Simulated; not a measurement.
# RbHgH3O6, r2SCAN with spin-orbit coupling: a self-consistent calculation at fixed positions

Program: an electronic-structure code (development build), plane waves with its own PAW datasets. The cell is a known structure type with other elements put in, at an estimated volume. It was generated, and needn't be a real material.

## Input

Lengths are in Å, energies in eV and positions fractional. Keys for the starting density, mixing and convergence are left out.

```yaml
crystal:
  lattice:
    - [5.483766, 0.0, 0.0]
    - [0.0, 5.483766, 0.0]
    - [0.0, 0.0, 5.483766]
  atoms:
    - { symbol: Rb, position: [0.0, 0.0, 0.0] }
    - { symbol: Hg, position: [0.5, 0.5, 0.5] }
    - { symbol: H, position: [0.0, 0.5, 0.5] }
    - { symbol: H, position: [0.5, 0.0, 0.5] }
    - { symbol: H, position: [0.5, 0.5, 0.0] }
    - { symbol: O, position: [0.0, 0.24, 0.5] }
    - { symbol: O, position: [0.0, 0.76, 0.5] }
    - { symbol: O, position: [0.5, 0.0, 0.24] }
    - { symbol: O, position: [0.5, 0.0, 0.76] }
    - { symbol: O, position: [0.24, 0.5, 0.0] }
    - { symbol: O, position: [0.76, 0.5, 0.0] }
kpoints:
  mp_grid: { grid: [4, 4, 4], shift: [0.5, 0.5, 0.5] }
magnetization:
  noncollinear: true
  spin_orbit: true
scf:
  occupations: { method: cold, width: 0.0267 }
hamiltonian:
  pseudopotentials: { kind: paw_fr }
  xc: r2scan
basis:
  ecutwfc: 500
```

## Result

- Free energy: -20510.7056 eV per cell, -1864.6096 eV per atom (its zero depends on the PAW datasets)
- Energy extrapolated to zero smearing: -20510.7058 eV per cell
- Valence electrons: 68
- k-points at the start of the run: 4
- Spin: spinor wavefunctions, with every site's spin moment under 0.01 μB

Electrons near each atom are the smooth valence density's integral over a sphere (radii in Å: Rb 1.40, Hg 1.40, H 0.66, O 0.95). The spheres may overlap, only waves up to 11 Å⁻¹ are summed, and the values aren't ionic charges.

| Atom | Electrons |
|---|---|
| Rb 1 | 7.48 |
| Hg 2 | 18.08 |
| H 3 | 0.53 |
| H 4 | 0.53 |
| H 5 | 0.53 |
| O 6 | 5.26 |
| O 7 | 5.26 |
| O 8 | 5.26 |
| O 9 | 5.26 |
| O 10 | 5.26 |
| O 11 | 5.26 |

Long-wave Fourier components of the smooth valence density, as its integral over the cell times exp(-iG·r), in electrons:

| h k l | d, Å | Re | Im |
|---|---|---|---|
| 0 0 1 | 5.484 | -10.0 | 0.00 |
| 0 1 0 | 5.484 | -10.0 | 0.00 |
| 1 0 0 | 5.484 | -10.0 | 0.00 |
| 0 1 1 | 3.878 | 9.60 | 0.00 |
| 0 1 -1 | 3.878 | 9.60 | 0.00 |
| 1 0 1 | 3.878 | 9.60 | 0.00 |
| 1 0 -1 | 3.878 | 9.60 | 0.00 |
| 1 1 0 | 3.878 | 9.60 | 0.00 |
| 1 -1 0 | 3.878 | 9.60 | 0.00 |
| 1 1 1 | 3.166 | -8.55 | 0.00 |
| 1 1 -1 | 3.166 | -8.55 | 0.00 |
| 1 -1 1 | 3.166 | -8.55 | 0.00 |
| 1 -1 -1 | 3.166 | -8.55 | 0.00 |
| 0 0 2 | 2.742 | 24.4 | 0.00 |

This state isn't known to be the ground state.
